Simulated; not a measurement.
# Dy4Pb2Pd3, PBE: a self-consistent calculation at fixed positions

Program: an electronic-structure code (development build), plane waves with its own PAW datasets. The cell is a crystal's, with a point defect. It was generated, and needn't be a real material.

## Input

Lengths are in Å, energies in eV and positions fractional. Keys for the starting density, mixing and convergence are left out.

```yaml
crystal:
  lattice:
    - [7.726035, -0.021069, 0.01909]
    - [-0.021069, 7.778249, 0.006552]
    - [0.009008, 0.003092, 3.631938]
  atoms:
    - { symbol: Dy, position: [0.153272, 0.674078, 0.448817] }
    - { symbol: Dy, position: [0.318127, 0.181044, 0.466571] }
    - { symbol: Dy, position: [0.839337, 0.325864, 0.485833] }
    - { symbol: Dy, position: [0.682666, 0.835731, 0.53583] }
    - { symbol: Pb, position: [0.989274, 0.008127, 0.968348] }
    - { symbol: Pb, position: [0.480033, 0.530862, 0.959118] }
    - { symbol: Pd, position: [0.383175, 0.856244, 0.034303] }
    - { symbol: Pd, position: [0.616784, 0.141305, 0.006974] }
    - { symbol: Pd, position: [0.875717, 0.623341, 0.998612] }
kpoints:
  mp_grid: { grid: [3, 3, 5], shift: [0.5, 0.0, 0.0] }
magnetization:
  spin_polarized: false
scf:
  occupations: { method: fermi_dirac }
  lower_state_search: "off"
hamiltonian:
  pseudopotentials: { kind: paw }
  xc: pbe
basis:
  ecutwfc: 420
```

## Result

- Free energy: -87144.4554 eV per cell, -9682.7173 eV per atom (its zero depends on the PAW datasets)
- Energy extrapolated to zero smearing: -87142.8959 eV per cell
- Valence electrons: 162
- k-points at the start of the run: 23
- Spin: not polarised

Electrons near each atom are the smooth valence density's integral over a sphere (radii in Å: Dy 1.40, Pb 1.40, Pd 1.40). The spheres may overlap, only waves up to 11 Å⁻¹ are summed, and the values aren't ionic charges.

| Atom | Electrons |
|---|---|
| Dy 1 | 17.99 |
| Dy 2 | 17.88 |
| Dy 3 | 17.94 |
| Dy 4 | 17.99 |
| Pb 5 | 12.14 |
| Pb 6 | 12.13 |
| Pd 7 | 17.40 |
| Pd 8 | 17.34 |
| Pd 9 | 17.39 |

Long-wave Fourier components of the smooth valence density, as its integral over the cell times exp(-iG·r), in electrons:

| h k l | d, Å | Re | Im |
|---|---|---|---|
| 0 1 0 | 7.778 | 9.52 | 12.8 |
| 1 0 0 | 7.726 | -7.85 | 11.6 |
| 1 -1 0 | 5.496 | -22.2 | -10.3 |
| 1 1 0 | 5.467 | -8.47 | 1.60 |
| 0 2 0 | 3.889 | -21.4 | -16.7 |
| 2 0 0 | 3.863 | -9.63 | 16.9 |
| 0 0 1 | 3.632 | 1.53 | -4.83 |
| 1 -2 0 | 3.481 | 16.7 | 9.91 |
| 2 -1 0 | 3.467 | -13.4 | -13.7 |
| 1 2 0 | 3.466 | -11.5 | -5.90 |
| 2 1 0 | 3.452 | 10.0 | -8.40 |
| 1 0 1 | 3.293 | -21.9 | 6.51 |
| 0 1 1 | 3.293 | 5.32 | 11.3 |
| 0 1 -1 | 3.289 | 7.54 | 10.6 |

This state isn't known to be the ground state.
